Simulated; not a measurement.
# Cs2TeBr6, a composed functional: a self-consistent calculation at fixed positions

Program: an electronic-structure code (development build), plane waves with its own PAW datasets. The cell is a known structure type with other elements put in, then strained and with its atoms displaced. It was generated, and needn't be a real material.

## Input

Lengths are in Å, energies in eV and positions fractional. Keys for the starting density, mixing and convergence are left out.

```yaml
crystal:
  lattice:
    - [0.000313, 5.300831, 5.303805]
    - [5.302297, 0.000554, 5.303565]
    - [5.302213, 5.300505, 0.000638]
  atoms:
    - { symbol: Cs, position: [0.260529, 0.16864, 0.271584] }
    - { symbol: Cs, position: [0.717605, 0.78602, 0.74972] }
    - { symbol: Te, position: [0.986824, 0.972748, 0.010579] }
    - { symbol: Br, position: [0.787228, 0.20159, 0.26975] }
    - { symbol: Br, position: [0.234553, 0.791002, 0.213362] }
    - { symbol: Br, position: [0.269564, 0.668576, 0.807684] }
    - { symbol: Br, position: [0.809161, 0.274953, 0.686647] }
    - { symbol: Br, position: [0.233123, 0.243885, 0.754923] }
    - { symbol: Br, position: [0.719413, 0.746223, 0.274667] }
kpoints:
  mp_grid: { grid: [3, 3, 3], shift: [0.0, 0.0, 0.0] }
magnetization:
  spin_polarized: false
scf:
  occupations: { method: fermi_dirac }
  lower_state_search: "off"
hamiltonian:
  pseudopotentials: { kind: paw }
  xc: { exchange: { rpbe: 0.2, b88: 0.8 }, correlation: pbe }
basis:
  ecutwfc: 420
```

## Result

- Free energy: -35151.9600 eV per cell, -3905.7733 eV per atom (its zero depends on the PAW datasets)
- Energy extrapolated to zero smearing: -35151.9600 eV per cell
- Valence electrons: 76
- k-points at the start of the run: 14
- Spin: not polarised

Electrons near each atom are the smooth valence density's integral over a sphere (radii in Å: Cs 1.40, Te 1.40, Br 1.40). The spheres may overlap, only waves up to 11 Å⁻¹ are summed, and the values aren't ionic charges.

| Atom | Electrons |
|---|---|
| Cs 1 | 6.73 |
| Cs 2 | 6.71 |
| Te 3 | 14.01 |
| Br 4 | 6.13 |
| Br 5 | 6.23 |
| Br 6 | 6.08 |
| Br 7 | 6.11 |
| Br 8 | 6.09 |
| Br 9 | 6.11 |

Long-wave Fourier components of the smooth valence density, as the integral over the cell of the density times exp(-iG·r), in electrons:

| h k l | d, Å | Re | Im |
|---|---|---|---|
| 1 1 1 | 6.123 | 12.1 | 2.24 |
| 1 0 0 | 6.122 | 14.5 | 0.41 |
| 0 1 0 | 6.122 | 17.6 | 2.25 |
| 0 0 1 | 6.122 | 12.3 | -1.26 |
| 1 1 0 | 5.303 | 10.5 | -2.30 |
| 0 1 1 | 5.302 | 11.8 | -0.79 |
| 1 0 1 | 5.300 | 10.9 | -5.42 |
| 1 2 1 | 3.750 | 9.71 | 0.08 |
| 1 0 -1 | 3.749 | 10.5 | -2.97 |
| 2 1 1 | 3.749 | 11.4 | 2.61 |
| 0 1 -1 | 3.749 | 9.43 | 11.9 |
| 1 1 2 | 3.749 | 11.8 | 1.72 |
| 1 -1 0 | 3.748 | 11.9 | 3.33 |
| 2 2 1 | 3.198 | 11.8 | 4.15 |

This state isn't known to be the ground state.
